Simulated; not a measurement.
# Ni5Zr, a composed functional: a self-consistent calculation at fixed positions

Program: an electronic-structure code (development build), plane waves with its own PAW datasets. The cell is disordered. It was generated, and needn't be a real material.

## Input

Lengths are in Å, energies in eV and positions fractional. Keys for the starting density, mixing and convergence are left out.

```yaml
crystal:
  lattice:
    - [4.166737, -0.04985, -0.061306]
    - [-0.090986, 4.204769, -0.352467]
    - [0.251637, 0.178469, 4.451271]
  atoms:
    - { symbol: Ni, position: [0.45935, 0.727445, 0.315339] }
    - { symbol: Zr, position: [0.985627, 0.424809, 0.54005] }
    - { symbol: Ni, position: [0.69874, 0.328087, 0.051157] }
    - { symbol: Ni, position: [0.739649, 0.927081, 0.71402] }
    - { symbol: Ni, position: [0.259594, 0.822959, 0.864705] }
    - { symbol: Ni, position: [0.954485, 0.921249, 0.24734] }
kpoints:
  mp_grid: { grid: [4, 4, 4], shift: [0.5, 0.0, 0.5] }
magnetization:
  spin_polarized: false
scf:
  occupations: { method: fermi_dirac, width: 0.1129 }
  lower_state_search: "off"
hamiltonian:
  pseudopotentials: { kind: paw }
  xc: { exchange: { slater: 0.26, pbe: 0.74 }, correlation: vwn5 }
basis:
  ecutwfc: 420
```

## Result

- Free energy: -33414.0097 eV per cell, -5569.0016 eV per atom (its zero depends on the PAW datasets)
- Energy extrapolated to zero smearing: -33413.8863 eV per cell
- Valence electrons: 102
- k-points at the start of the run: 32
- Spin: not polarised

Electrons near each atom are the smooth valence density's integral over a sphere (radii in Å: Ni 1.38, Zr 1.40). The spheres may overlap, only waves up to 11 Å⁻¹ are summed, and the values aren't ionic charges.

| Atom | Electrons |
|---|---|
| Ni 1 | 18.19 |
| Zr 2 | 10.48 |
| Ni 3 | 17.90 |
| Ni 4 | 18.46 |
| Ni 5 | 18.20 |
| Ni 6 | 18.43 |

Long-wave Fourier components of the smooth valence density, as its integral over the cell times exp(-iG·r), in electrons:

| h k l | d, Å | Re | Im |
|---|---|---|---|
| 0 0 1 | 4.454 | 7.57 | -5.88 |
| 0 1 0 | 4.214 | 17.6 | 26.1 |
| 1 0 0 | 4.162 | 1.13 | 15.8 |
| 0 1 -1 | 3.130 | 0.71 | -14.6 |
| 1 0 1 | 3.103 | -3.25 | 1.56 |
| 1 -1 0 | 3.007 | -10.5 | 10.4 |
| 0 1 1 | 2.997 | 1.78 | -0.50 |
| 1 0 -1 | 2.982 | -6.24 | 0.74 |
| 1 1 0 | 2.917 | 28.2 | -3.26 |
| 1 -1 1 | 2.565 | -13.9 | -34.5 |
| 1 1 -1 | 2.443 | 29.1 | 14.3 |
| 1 1 1 | 2.438 | 14.0 | -17.0 |
| 1 -1 -1 | 2.426 | -9.51 | -7.52 |
| 0 0 2 | 2.227 | -18.3 | 5.61 |

This state isn't known to be the ground state.
